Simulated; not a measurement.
# Ba2Ti2O6, r2SCAN: a self-consistent calculation at fixed positions

Program: an electronic-structure code (development build), plane waves with its own PAW datasets. The cell matches entry 1513252 of the Crystallography Open Database, at 1.049 times its volume per atom.

## Input

Lengths are in Å, energies in eV and positions fractional. Keys for the starting density, mixing and convergence are left out.

```yaml
crystal:
  lattice:
    - [4.05462153, 4.05462153, 0.0]
    - [0.0, 4.05462153, 4.10613621]
    - [4.05462153, 0.0, 4.10613621]
  atoms:
    - { symbol: Ba, position: [0.0, 0.0, 0.0] }
    - { symbol: Ba, position: [0.5, 0.5, 0.5] }
    - { symbol: Ti, position: [0.262, 0.238, 0.238] }
    - { symbol: Ti, position: [0.762, 0.738, 0.738] }
    - { symbol: O, position: [0.4785, 0.0215, 0.0215] }
    - { symbol: O, position: [0.9785, 0.5215, 0.5215] }
    - { symbol: O, position: [0.4835, 0.0165, 0.5165] }
    - { symbol: O, position: [0.9835, 0.5165, 0.0165] }
    - { symbol: O, position: [0.4835, 0.5165, 0.0165] }
    - { symbol: O, position: [0.9835, 0.0165, 0.5165] }
kpoints:
  mp_grid: { grid: [4, 4, 4], shift: [0.0, 0.5, 0.5] }
magnetization:
  spin_polarized: true
scf:
  occupations: { method: fermi_dirac }
hamiltonian:
  pseudopotentials: { kind: paw }
  xc: r2scan
basis:
  ecutwfc: 500
```

## Result

- Free energy: -20367.4775 eV per cell, -2036.7477 eV per atom (its zero depends on the PAW datasets)
- Energy extrapolated to zero smearing: -20367.4775 eV per cell
- Valence electrons: 80
- k-points at the start of the run: 11
- Spin: collinear, with every site's spin moment under 0.01 μB

Electrons near each atom are the smooth valence density's integral over a sphere (radii in Å: Ba 1.40, Ti 1.40, O 0.95). The spheres may overlap, only waves up to 11 Å⁻¹ are summed, and the values aren't ionic charges.

| Atom | Electrons |
|---|---|
| Ba 1 | 7.40 |
| Ba 2 | 7.40 |
| Ti 3 | 11.69 |
| Ti 4 | 11.69 |
| O 5 | 5.75 |
| O 6 | 5.75 |
| O 7 | 5.71 |
| O 8 | 5.71 |
| O 9 | 5.71 |
| O 10 | 5.71 |

Long-wave Fourier components of the smooth valence density, as its integral over the cell times exp(-iG·r), in electrons:

| h k l | d, Å | Re | Im |
|---|---|---|---|
| 0 1 1 | 4.106 | -17.0 | -1.14 |
| 1 0 1 | 4.055 | -17.0 | 0.00 |
| 1 1 0 | 4.055 | -17.0 | 0.00 |
| 1 0 -1 | 2.885 | 11.5 | -4.53 |
| 1 1 2 | 2.885 | 11.5 | 4.53 |
| 1 2 1 | 2.885 | 11.5 | 4.53 |
| 1 -1 0 | 2.885 | 11.5 | -4.53 |
| 2 1 1 | 2.867 | 11.1 | 0.00 |
| 0 1 -1 | 2.867 | 11.1 | 0.00 |
| 0 0 2 | 2.351 | 14.1 | -6.86 |
| 0 2 0 | 2.351 | 14.1 | -6.86 |
| 2 0 0 | 2.351 | 14.1 | 6.86 |
| 2 2 2 | 2.351 | 14.1 | -6.86 |
| 0 2 2 | 2.053 | 28.4 | -5.51 |

This state isn't known to be the ground state.
